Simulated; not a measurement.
# I2Tm2O8Bi4, r2SCAN: a self-consistent calculation at fixed positions

Program: an electronic-structure code (development build), plane waves with its own PAW datasets. The cell is a slab in vacuum. It was generated, and needn't be a real material.

## Input

Lengths are in Å, energies in eV and positions fractional. Keys for the starting density, mixing and convergence are left out.

```yaml
crystal:
  lattice:
    - [3.979017, 0.0, 0.0]
    - [-0.242912, 10.109507, 0.0]
    - [0.0, 0.0, 23.6062296]
  atoms:
    - { symbol: I, position: [0.041083, 0.630059, 0.49462739] }
    - { symbol: I, position: [0.071176, 0.768548, 0.63992556] }
    - { symbol: Tm, position: [0.035329, 0.059468, 0.41573823] }
    - { symbol: Tm, position: [0.026156, 0.197836, 0.56775424] }
    - { symbol: O, position: [0.480834, 0.176699, 0.39762207] }
    - { symbol: O, position: [0.538896, 0.313785, 0.54357832] }
    - { symbol: O, position: [0.005082, 0.247118, 0.47291343] }
    - { symbol: O, position: [0.059546, 0.38219, 0.62479566] }
    - { symbol: O, position: [0.531494, 0.948945, 0.43574469] }
    - { symbol: O, position: [0.527323, 0.0725, 0.58704197] }
    - { symbol: O, position: [0.997883, 0.882147, 0.36007444] }
    - { symbol: O, position: [0.999487, 0.011897, 0.51083164] }
    - { symbol: Bi, position: [0.523213, 0.340888, 0.45349774] }
    - { symbol: Bi, position: [0.556801, 0.484797, 0.6084485] }
    - { symbol: Bi, position: [0.511433, 0.758543, 0.38068331] }
    - { symbol: Bi, position: [0.51045, 0.903301, 0.53368809] }
kpoints:
  mp_grid: { grid: [5, 2, 1], shift: [0.0, 0.5, 0.0] }
magnetization:
  spin_polarized: false
scf:
  occupations: { method: fermi_dirac }
  lower_state_search: standard
hamiltonian:
  pseudopotentials: { kind: paw }
  xc: r2scan
efield:
  axis: 3
  dipole_correction: true
basis:
  ecutwfc: 500
```

## Result

- Free energy: -95097.1760 eV per cell, -5943.5735 eV per atom (its zero depends on the PAW datasets)
- Energy extrapolated to zero smearing: -95096.8285 eV per cell
- Valence electrons: 188
- k-points at the start of the run: 5
- Spin: not polarised

Electrons near each atom are the smooth valence density's integral over a sphere (radii in Å: I 1.40, Tm 1.40, O 0.95, Bi 1.40). The spheres may overlap, only waves up to 11 Å⁻¹ are summed, and the values aren't ionic charges.

| Atom | Electrons |
|---|---|
| I 1 | 15.11 |
| I 2 | 15.09 |
| Tm 3 | 20.93 |
| Tm 4 | 20.80 |
| O 5 | 5.68 |
| O 6 | 5.70 |
| O 7 | 5.72 |
| O 8 | 5.62 |
| O 9 | 5.63 |
| O 10 | 5.64 |
| O 11 | 5.57 |
| O 12 | 5.68 |
| Bi 13 | 12.84 |
| Bi 14 | 12.54 |
| Bi 15 | 12.53 |
| Bi 16 | 12.70 |

Long-wave Fourier components of the smooth valence density, as its integral over the cell times exp(-iG·r), in electrons:

| h k l | d, Å | Re | Im |
|---|---|---|---|
| 0 0 1 | 23.606 | -160 | 6.25 |
| 0 0 2 | 11.803 | 91.4 | -7.38 |
| 0 1 0 | 10.110 | 26.7 | -10.1 |
| 0 1 1 | 9.293 | -20.4 | -3.08 |
| 0 1 -1 | 9.293 | -26.3 | 32.5 |
| 0 0 3 | 7.869 | -17.7 | 2.97 |
| 0 1 2 | 7.678 | 8.25 | 2.57 |
| 0 1 -2 | 7.678 | 20.7 | -48.4 |
| 0 1 3 | 6.210 | 5.59 | 3.86 |
| 0 1 -3 | 6.210 | -11.6 | 41.8 |
| 0 0 4 | 5.902 | -29.4 | 2.53 |
| 0 1 4 | 5.097 | -16.0 | -5.71 |
| 0 1 -4 | 5.097 | -0.28 | -9.66 |
| 0 2 0 | 5.055 | -15.0 | -2.71 |

This state isn't known to be the ground state.
